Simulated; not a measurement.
# PbO3Co, PBE with spin-orbit coupling: a self-consistent calculation at fixed positions

Program: an electronic-structure code (development build), plane waves with its own PAW datasets. The cell is a known structure type with other elements put in, at an estimated volume. It was generated, and needn't be a real material.

## Input

Lengths are in Å, energies in eV and positions fractional. Keys for the starting density, mixing and convergence are left out.

```yaml
crystal:
  lattice:
    - [2.888099, 2.891531, 0.0]
    - [2.888099, -2.891531, 0.0]
    - [0.0, 0.0, -4.054126]
  atoms:
    - { symbol: Pb, position: [0.0, 0.0, 0.0] }
    - { symbol: O, position: [0.482, 0.038, 0.5] }
    - { symbol: O, position: [0.962, 0.518, 0.5] }
    - { symbol: O, position: [0.48, 0.52, 0.0] }
    - { symbol: Co, position: [0.469, 0.531, 0.5], spin: 3, spin_axis: [0.0, 0.0, -1.0] }
kpoints:
  mp_grid: { grid: [5, 5, 5], shift: [0.5, 0.5, 0.5] }
magnetization:
  noncollinear: true
  spin_orbit: true
scf:
  occupations: { method: fermi_dirac }
hamiltonian:
  pseudopotentials: { kind: paw_fr }
  xc: pbe
basis:
  ecutwfc: 420
```

## Result

- Free energy: -18769.6638 eV per cell, -3753.9328 eV per atom (its zero depends on the PAW datasets)
- Energy extrapolated to zero smearing: -18769.5991 eV per cell
- Valence electrons: 49
- k-points at the start of the run: 45
- Spin: spinor wavefunctions
- Total spin moment of the cell: about (0.0, 0.0, -3.1) μB

Electrons near each atom are the smooth valence density's integral over a sphere (radii in Å: Pb 1.40, O 0.95, Co 1.39). The spheres may overlap, only waves up to 11 Å⁻¹ are summed, and the values aren't ionic charges. The spin moments are the program's own, under a smooth weight round each atom that overlaps its neighbours', so an atom can show some of a neighbour's spin and they needn't add up to the total.

| Atom | Electrons | Spin moment (x, y, z), μB |
|---|---|---|
| Pb 1 | 11.71 | 0.00, 0.00, -0.02 |
| O 2 | 5.50 | 0.00, 0.00, -0.38 |
| O 3 | 5.50 | 0.00, 0.00, -0.38 |
| O 4 | 5.50 | 0.00, 0.00, -0.40 |
| Co 5 | 16.67 | 0.00, 0.00, -2.16 |

Long-wave Fourier components of the smooth valence density, as the integral over the cell of the density times exp(-iG·r), in electrons:

| h k l | d, Å | Re | Im |
|---|---|---|---|
| 1 0 0 | 4.087 | -9.38 | -2.70 |
| 0 1 0 | 4.087 | -9.38 | 2.70 |
| 0 0 1 | 4.054 | -9.58 | 0.00 |
| 1 -1 0 | 2.892 | 14.4 | 2.69 |
| 1 1 0 | 2.888 | 14.9 | 0.00 |
| 0 1 1 | 2.878 | 14.7 | -1.26 |
| 0 1 -1 | 2.878 | 14.7 | -1.26 |
| 1 0 1 | 2.878 | 14.7 | 1.26 |
| 1 0 -1 | 2.878 | 14.7 | 1.26 |
| 1 -1 1 | 2.354 | 5.94 | -0.68 |
| 1 -1 -1 | 2.354 | 5.94 | -0.68 |
| 1 1 1 | 2.352 | 5.62 | 0.00 |
| 1 1 -1 | 2.352 | 5.62 | 0.00 |
| 2 0 0 | 2.043 | 22.0 | 6.52 |

This state isn't known to be the ground state.
